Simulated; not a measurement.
# Bi2Cd2I2TiS3, a composed functional: a self-consistent calculation at fixed positions

Program: an electronic-structure code (development build), plane waves with its own PAW datasets. The cell is a crystal's, with a point defect. It was generated, and needn't be a real material.

## Input

Lengths are in Å, energies in eV and positions fractional. Keys for the starting density, mixing and convergence are left out.

```yaml
crystal:
  lattice:
    - [-0.052476, 3.964548, 0.002014]
    - [6.757799, -2.067141, -0.01891]
    - [0.212114, -0.007151, -9.758003]
  atoms:
    - { symbol: Bi, position: [0.289539, 0.570046, 0.3003] }
    - { symbol: Bi, position: [0.707773, 0.422828, 0.699055] }
    - { symbol: Cd, position: [0.002769, 0.006869, 0.501772] }
    - { symbol: Cd, position: [0.961691, 0.992393, 3.0e-05] }
    - { symbol: I, position: [0.646062, 0.266283, 0.07031] }
    - { symbol: I, position: [0.372923, 0.732929, 0.932472] }
    - { symbol: Ti, position: [0.926302, 0.847398, 0.255775] }
    - { symbol: S, position: [0.083877, 0.162332, 0.745938] }
    - { symbol: S, position: [0.346174, 0.719192, 0.557143] }
    - { symbol: S, position: [0.647964, 0.287575, 0.449011] }
kpoints:
  mp_grid: { grid: [5, 3, 2], shift: [0.5, 0.0, 0.0] }
magnetization:
  spin_polarized: false
scf:
  occupations: { method: gaussian, width: 0.0498 }
  lower_state_search: "off"
hamiltonian:
  pseudopotentials: { kind: paw }
  xc: { exchange: rpw86, correlation: lda }
basis:
  ecutwfc: 420
```

## Result

- Free energy: -62467.8098 eV per cell, -6246.7810 eV per atom (its zero depends on the PAW datasets)
- Energy extrapolated to zero smearing: -62467.8047 eV per cell
- Valence electrons: 134
- k-points at the start of the run: 16
- Spin: not polarised

Electrons near each atom are the smooth valence density's integral over a sphere (radii in Å: Bi 1.40, Cd 1.40, I 1.40, Ti 1.40, S 1.32). The spheres may overlap, only waves up to 11 Å⁻¹ are summed, and the values aren't ionic charges.

| Atom | Electrons |
|---|---|
| Bi 1 | 12.92 |
| Bi 2 | 12.69 |
| Cd 3 | 18.76 |
| Cd 4 | 18.98 |
| I 5 | 15.21 |
| I 6 | 15.23 |
| Ti 7 | 10.85 |
| S 8 | 5.41 |
| S 9 | 5.26 |
| S 10 | 5.31 |

Long-wave Fourier components of the smooth valence density, as its integral over the cell times exp(-iG·r), in electrons:

| h k l | d, Å | Re | Im |
|---|---|---|---|
| 0 0 1 | 9.757 | 9.30 | -5.62 |
| 0 1 0 | 6.728 | 16.8 | 3.96 |
| 0 1 1 | 5.603 | 13.1 | -0.99 |
| 0 1 -1 | 5.477 | -1.81 | 4.26 |
| 0 0 2 | 4.879 | 26.1 | -0.45 |
| 0 1 2 | 3.996 | 15.8 | -3.80 |
| 0 1 -2 | 3.905 | 55.4 | -3.18 |
| 1 -1 0 | 3.829 | 15.8 | 1.96 |
| 1 0 0 | 3.776 | 16.1 | 6.13 |
| 1 -1 -1 | 3.574 | -12.4 | 7.62 |
| 1 -1 1 | 3.555 | -6.63 | -0.14 |
| 1 0 1 | 3.528 | -11.6 | -0.26 |
| 1 0 -1 | 3.514 | -6.93 | 9.15 |
| 0 2 0 | 3.364 | 7.46 | 5.34 |

This state isn't known to be the ground state.
